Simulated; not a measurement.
# Pr4Au2Zn10, a composed functional: a self-consistent calculation at fixed positions

Program: an electronic-structure code (development build), plane waves with its own PAW datasets. The cell is a known structure type with other elements put in, at an estimated volume. It was generated, and needn't be a real material.

## Input

Lengths are in Å, energies in eV and positions fractional. Keys for the starting density, mixing and convergence are left out.

```yaml
crystal:
  lattice:
    - [4.461134, 0.0, 0.0]
    - [2.230567, -8.255231, 0.0]
    - [0.0, 0.0, -9.045368]
  atoms:
    - { symbol: Pr, position: [0.79501, 0.40998, 0.75] }
    - { symbol: Pr, position: [0.20499, 0.59002, 0.25] }
    - { symbol: Pr, position: [0.0, 0.0, 0.0] }
    - { symbol: Pr, position: [0.0, 0.0, 0.5] }
    - { symbol: Au, position: [0.44456, 0.11088, 0.75] }
    - { symbol: Au, position: [0.55544, 0.88912, 0.25] }
    - { symbol: Zn, position: [0.18568, 0.62864, 0.89143] }
    - { symbol: Zn, position: [0.81432, 0.37136, 0.39143] }
    - { symbol: Zn, position: [0.81432, 0.37136, 0.10857] }
    - { symbol: Zn, position: [0.18568, 0.62864, 0.60857] }
    - { symbol: Zn, position: [0.34375, 0.3125, 0.98334] }
    - { symbol: Zn, position: [0.65625, 0.6875, 0.48334] }
    - { symbol: Zn, position: [0.65625, 0.6875, 0.01666] }
    - { symbol: Zn, position: [0.34375, 0.3125, 0.51666] }
    - { symbol: Zn, position: [0.6043, 0.7914, 0.75] }
    - { symbol: Zn, position: [0.3957, 0.2086, 0.25] }
kpoints:
  mp_grid: { grid: [4, 2, 2], shift: [0.0, 0.5, 0.0] }
magnetization:
  spin_polarized: false
scf:
  occupations: { method: fermi_dirac }
  lower_state_search: standard
hamiltonian:
  pseudopotentials: { kind: paw }
  xc: { exchange: r2scan, correlation: pbe }
basis:
  ecutwfc: 500
```

## Result

- Free energy: -87365.6580 eV per cell, -5460.3536 eV per atom (its zero depends on the PAW datasets)
- Energy extrapolated to zero smearing: -87364.9506 eV per cell
- Valence electrons: 210
- k-points at the start of the run: 8
- Spin: not polarised

Electrons near each atom are the smooth valence density's integral over a sphere (radii in Å: Pr 1.40, Au 1.40, Zn 1.40). The spheres may overlap, only waves up to 11 Å⁻¹ are summed, and the values aren't ionic charges.

| Atom | Electrons |
|---|---|
| Pr 1 | 10.43 |
| Pr 2 | 10.43 |
| Pr 3 | 10.28 |
| Pr 4 | 10.28 |
| Au 5 | 17.91 |
| Au 6 | 17.91 |
| Zn 7 | 11.38 |
| Zn 8 | 11.38 |
| Zn 9 | 11.38 |
| Zn 10 | 11.38 |
| Zn 11 | 11.40 |
| Zn 12 | 11.40 |
| Zn 13 | 11.40 |
| Zn 14 | 11.40 |
| Zn 15 | 11.26 |
| Zn 16 | 11.26 |

Long-wave Fourier components of the smooth valence density, as its integral over the cell times exp(-iG·r), in electrons:

| h k l | d, Å | Re | Im |
|---|---|---|---|
| 0 1 0 | 8.255 | -12.3 | 0.00 |
| 0 1 1 | 6.098 | -4.06 | 0.00 |
| 0 1 -1 | 6.098 | 4.06 | 0.00 |
| 0 0 2 | 4.523 | -2.88 | 0.00 |
| 1 0 0 | 4.307 | -29.3 | 0.00 |
| 1 1 0 | 4.307 | -29.3 | 0.00 |
| 0 2 0 | 4.128 | -18.7 | 0.00 |
| 0 1 2 | 3.966 | -18.5 | 0.00 |
| 0 1 -2 | 3.966 | -18.5 | 0.00 |
| 1 0 1 | 3.888 | 9.12 | 0.00 |
| 1 0 -1 | 3.888 | -9.12 | 0.00 |
| 1 1 1 | 3.888 | -9.13 | 0.00 |
| 1 1 -1 | 3.888 | 9.13 | 0.00 |
| 0 2 1 | 3.755 | 25.7 | 0.00 |

This state isn't known to be the ground state.
